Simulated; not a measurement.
# Eu2Si4, PBE: a self-consistent calculation at fixed positions

Program: an electronic-structure code (development build), plane waves with its own PAW datasets. The cell is strained, with displaced atoms. It was generated, and needn't be a real material.

## Input

Lengths are in Å, energies in eV and positions fractional. Keys for the starting density, mixing and convergence are left out.

```yaml
crystal:
  lattice:
    - [0.079887, 4.251676, 0.048993]
    - [4.46162, 0.079887, -0.082586]
    - [2.401713, 2.088093, -6.919449]
  atoms:
    - { symbol: Eu, position: [0.996195, 0.014064, 0.008103] }
    - { symbol: Eu, position: [0.73087, 0.243323, 0.507612] }
    - { symbol: Si, position: [0.414902, 0.412148, 0.177979] }
    - { symbol: Si, position: [0.161964, 0.641132, 0.683225] }
    - { symbol: Si, position: [0.340441, 0.853826, 0.323831] }
    - { symbol: Si, position: [0.587317, 0.595738, 0.831782] }
kpoints:
  mp_grid: { grid: [5, 4, 3], shift: [0.0, 0.0, 0.5] }
magnetization:
  spin_polarized: false
scf:
  occupations: { method: fermi_dirac }
  lower_state_search: "off"
hamiltonian:
  pseudopotentials: { kind: paw }
  xc: pbe
basis:
  ecutwfc: 420
```

## Result

- Free energy: -20066.3835 eV per cell, -3344.3972 eV per atom (its zero depends on the PAW datasets)
- Energy extrapolated to zero smearing: -20065.5616 eV per cell
- Valence electrons: 50
- k-points at the start of the run: 31
- Spin: not polarised

Electrons near each atom are the smooth valence density's integral over a sphere (radii in Å: Eu 1.40, Si 1.40). The spheres may overlap, only waves up to 11 Å⁻¹ are summed, and the values aren't ionic charges.

| Atom | Electrons |
|---|---|
| Eu 1 | 14.75 |
| Eu 2 | 14.73 |
| Si 3 | 3.41 |
| Si 4 | 3.44 |
| Si 5 | 3.38 |
| Si 6 | 3.48 |

Long-wave Fourier components of the smooth valence density, as its integral over the cell times exp(-iG·r), in electrons:

| h k l | d, Å | Re | Im |
|---|---|---|---|
| 0 0 1 | 6.898 | 0.24 | -0.09 |
| 0 1 1 | 4.289 | 8.57 | 7.00 |
| 0 1 0 | 4.194 | 9.18 | -9.98 |
| 1 0 0 | 4.088 | 7.13 | 8.88 |
| 1 0 1 | 4.034 | 9.58 | -8.82 |
| 0 0 2 | 3.449 | 17.7 | -1.93 |
| 0 1 2 | 3.263 | 9.63 | -12.3 |
| 1 0 -1 | 3.158 | 11.8 | -9.40 |
| 0 1 -1 | 3.141 | 9.25 | 10.1 |
| 1 1 1 | 3.134 | 0.02 | -2.44 |
| 1 0 2 | 3.084 | 9.64 | 9.30 |
| 1 -1 0 | 3.019 | -0.01 | 0.42 |
| 1 1 2 | 2.863 | 20.1 | -1.03 |
| 1 1 0 | 2.844 | 19.5 | 0.87 |

This state isn't known to be the ground state.
